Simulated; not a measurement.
# Sr4O4C6, r2SCAN: a self-consistent calculation at fixed positions

Program: an electronic-structure code (development build), plane waves with its own PAW datasets. The cell is a known structure type with other elements put in, then strained and with its atoms displaced. It was generated, and needn't be a real material.

## Input

Lengths are in Å, energies in eV and positions fractional. Keys for the starting density, mixing and convergence are left out.

```yaml
crystal:
  lattice:
    - [3.734023, 3.97365, 3.484552]
    - [3.763377, -3.880104, 3.343829]
    - [1.466258, -0.127007, -6.828045]
  atoms:
    - { symbol: Sr, position: [0.048994, 0.814065, 0.718286] }
    - { symbol: Sr, position: [0.690953, 0.421637, 0.776078] }
    - { symbol: Sr, position: [0.94033, 0.192803, 0.273896] }
    - { symbol: Sr, position: [0.297865, 0.57306, 0.24438] }
    - { symbol: O, position: [0.744116, 0.029595, 0.841224] }
    - { symbol: O, position: [0.439443, 0.79651, 0.665549] }
    - { symbol: O, position: [0.262729, 0.963954, 0.172923] }
    - { symbol: O, position: [0.554125, 0.205081, 0.334847] }
    - { symbol: C, position: [0.506795, 0.992506, 0.726564] }
    - { symbol: C, position: [0.508445, 0.003484, 0.259198] }
    - { symbol: C, position: [0.295414, 0.205653, 0.766051] }
    - { symbol: C, position: [0.69333, 0.807825, 0.249056] }
    - { symbol: C, position: [0.107674, 0.368123, 0.739615] }
    - { symbol: C, position: [0.901567, 0.6124, 0.253458] }
kpoints:
  mp_grid: { grid: [3, 3, 3], shift: [0.5, 0.5, 0.0] }
magnetization:
  spin_polarized: false
scf:
  occupations: { method: fermi_dirac }
  lower_state_search: "off"
hamiltonian:
  pseudopotentials: { kind: paw }
  xc: r2scan
basis:
  ecutwfc: 500
```

## Result

- Free energy: -18004.8005 eV per cell, -1286.0572 eV per atom (its zero depends on the PAW datasets)
- Energy extrapolated to zero smearing: -18004.7391 eV per cell
- Valence electrons: 88
- k-points at the start of the run: 14
- Spin: not polarised

Electrons near each atom are the smooth valence density's integral over a sphere (radii in Å: Sr 1.40, O 0.95, C 1.06). The spheres may overlap, only waves up to 11 Å⁻¹ are summed, and the values aren't ionic charges.

| Atom | Electrons |
|---|---|
| Sr 1 | 8.04 |
| Sr 2 | 8.00 |
| Sr 3 | 8.05 |
| Sr 4 | 8.04 |
| O 5 | 5.82 |
| O 6 | 5.99 |
| O 7 | 5.75 |
| O 8 | 6.04 |
| C 9 | 4.78 |
| C 10 | 4.99 |
| C 11 | 3.99 |
| C 12 | 3.91 |
| C 13 | 3.94 |
| C 14 | 3.65 |

Long-wave Fourier components of the smooth valence density, as its integral over the cell times exp(-iG·r), in electrons:

| h k l | d, Å | Re | Im |
|---|---|---|---|
| 0 0 1 | 6.033 | -1.77 | -0.56 |
| 1 0 0 | 5.848 | -4.71 | 0.19 |
| 0 1 0 | 5.847 | 9.93 | -0.41 |
| 1 0 -1 | 5.244 | 6.79 | 1.18 |
| 0 1 -1 | 5.062 | 4.12 | -1.23 |
| 1 1 -1 | 4.909 | 0.18 | -0.94 |
| 1 1 0 | 4.382 | 1.76 | 0.63 |
| 1 -1 0 | 3.925 | -12.1 | 0.71 |
| 0 1 1 | 3.666 | -1.05 | -0.49 |
| 1 0 1 | 3.602 | -1.21 | 1.05 |
| 1 1 -2 | 3.412 | 12.4 | -0.69 |
| 1 -1 -1 | 3.338 | -1.34 | -1.91 |
| 1 -1 1 | 3.244 | 5.73 | 1.47 |
| 1 0 -2 | 3.187 | 14.4 | 1.44 |

This state isn't known to be the ground state.
